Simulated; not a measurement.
# Ti2O6B2, PBE: a self-consistent calculation at fixed positions

Program: an electronic-structure code (development build), plane waves with its own PAW datasets. The cell is a known structure type with other elements put in, at an estimated volume. It was generated, and needn't be a real material.

## Input

Lengths are in Å, energies in eV and positions fractional. Keys for the starting density, mixing and convergence are left out.

```yaml
crystal:
  lattice:
    - [2.351799, 4.073431, 0.0]
    - [-2.351799, 4.073431, 0.0]
    - [0.0, -2.715621, 4.878792]
  atoms:
    - { symbol: Ti, position: [0.0, 0.0, 0.0], spin: 1.0 }
    - { symbol: Ti, position: [0.5, 0.5, 0.5], spin: 1.0 }
    - { symbol: O, position: [0.95, 0.25, 0.75] }
    - { symbol: O, position: [0.55, 0.95, 0.75] }
    - { symbol: O, position: [0.25, 0.55, 0.75] }
    - { symbol: O, position: [0.05, 0.75, 0.25] }
    - { symbol: O, position: [0.45, 0.05, 0.25] }
    - { symbol: O, position: [0.75, 0.45, 0.25] }
    - { symbol: B, position: [0.25, 0.25, 0.75] }
    - { symbol: B, position: [0.75, 0.75, 0.25] }
kpoints:
  mp_grid: { grid: [5, 5, 4], shift: [0.5, 0.5, 0.5] }
magnetization:
  spin_polarized: true
scf:
  occupations: { method: fermi_dirac }
hamiltonian:
  pseudopotentials: { kind: paw }
  xc: pbe
basis:
  ecutwfc: 420
```

## Result

- Free energy: -8726.7069 eV per cell, -872.6707 eV per atom (its zero depends on the PAW datasets)
- Energy extrapolated to zero smearing: -8726.6118 eV per cell
- Valence electrons: 66
- k-points at the start of the run: 30
- Spin: collinear
- Total spin moment of the cell: about 2.0 μB

Electrons near each atom are the smooth valence density's integral over a sphere (radii in Å: Ti 1.40, O 0.95, B 1.15). The spheres may overlap, only waves up to 11 Å⁻¹ are summed, and the values aren't ionic charges. The spin moments are the program's own, from other spheres that don't overlap.

| Atom | Electrons | Spin moment, μB |
|---|---|---|
| Ti 1 | 11.36 | 0.72 |
| Ti 2 | 11.36 | 0.72 |
| O 3 | 5.89 | -0.01 |
| O 4 | 5.89 | -0.01 |
| O 5 | 5.89 | -0.01 |
| O 6 | 5.89 | -0.01 |
| O 7 | 5.89 | -0.01 |
| O 8 | 5.89 | -0.01 |
| B 9 | 4.89 | 0.01 |
| B 10 | 4.89 | 0.01 |

Long-wave Fourier components of the smooth valence density, as its integral over the cell times exp(-iG·r), in electrons:

| h k l | d, Å | Re | Im |
|---|---|---|---|
| 0 1 -1 | 3.559 | 9.55 | 0.00 |
| 1 1 0 | 3.559 | 9.55 | 0.00 |
| 1 0 -1 | 3.559 | 9.55 | 0.00 |
| 0 1 1 | 2.722 | 18.6 | 0.00 |
| 1 0 1 | 2.722 | 18.6 | 0.00 |
| 1 1 -2 | 2.722 | 18.6 | 0.00 |
| 0 0 2 | 2.439 | -12.6 | 0.00 |
| 1 2 -1 | 2.352 | 2.46 | 0.00 |
| 1 -1 0 | 2.352 | 2.46 | 0.00 |
| 2 1 -1 | 2.352 | 2.46 | 0.00 |
| 1 2 -2 | 2.119 | 16.4 | 0.00 |
| 1 2 0 | 2.119 | -16.4 | 0.00 |
| 2 1 -2 | 2.119 | -16.4 | 0.00 |
| 1 -1 1 | 2.119 | -16.4 | 0.00 |

This state isn't known to be the ground state.
